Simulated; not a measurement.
# TmSb, ωPBEh: a self-consistent calculation at fixed positions

Program: an electronic-structure code (development build), plane waves with its own PAW datasets. The cell is a known structure type with other elements put in, at an estimated volume. It was generated, and needn't be a real material.

## Input

Lengths are in Å, energies in eV and positions fractional. Keys for the starting density, mixing and convergence are left out.

```yaml
crystal:
  lattice:
    - [0.0, 2.993866, 2.993866]
    - [2.993866, 0.0, 2.993866]
    - [2.993866, 2.993866, 0.0]
  atoms:
    - { symbol: Tm, position: [0.0, 0.0, 0.0] }
    - { symbol: Sb, position: [0.5, 0.5, 0.5] }
kpoints:
  mp_grid: { grid: [3, 3, 3], shift: [0, 0, 0] }
magnetization:
  spin_polarized: false
scf:
  occupations: { method: fermi_dirac }
hamiltonian:
  pseudopotentials: { kind: paw }
  xc: wpbeh
basis:
  ecutwfc: 420
```

## Result

The hybrid ran on the mesh above. Its free energy and density were then corrected to a 5×5×5 mesh, by adding the change that a PBE run showed between the two meshes.

- Free energy: -19387.8652 eV per cell, -9693.9326 eV per atom (its zero depends on the PAW datasets)
- Valence electrons: 38
- Spin: not polarised

Electrons near each atom are the smooth valence density's integral over a sphere (radii in Å: Tm 1.40, Sb 1.40). The spheres may overlap, only waves up to 11 Å⁻¹ are summed, and the values aren't ionic charges.

| Atom | Electrons |
|---|---|
| Tm 1 | 20.82 |
| Sb 2 | 13.41 |

Long-wave Fourier components of the smooth valence density, as its integral over the cell times exp(-iG·r), in electrons:

| h k l | d, Å | Re | Im |
|---|---|---|---|
| 0 0 1 | 3.457 | 6.85 | 0.00 |
| 0 1 0 | 3.457 | 6.85 | 0.00 |
| 1 0 0 | 3.457 | 6.84 | 0.00 |
| 1 1 1 | 3.457 | 6.85 | 0.00 |
| 0 1 1 | 2.994 | 24.5 | 0.00 |
| 1 0 1 | 2.994 | 24.5 | 0.00 |
| 1 1 0 | 2.994 | 24.5 | 0.00 |
| 0 1 -1 | 2.117 | 18.4 | 0.00 |
| 1 0 -1 | 2.117 | 18.4 | 0.00 |
| 1 1 2 | 2.117 | 18.4 | 0.00 |
| 1 2 1 | 2.117 | 18.4 | 0.00 |
| 1 -1 0 | 2.117 | 18.4 | 0.00 |
| 2 1 1 | 2.117 | 18.4 | 0.00 |
| 0 1 2 | 1.805 | 5.33 | 0.00 |

A later search on this cell and these settings reached a state 219 meV per atom lower, so the state above isn't the ground state.
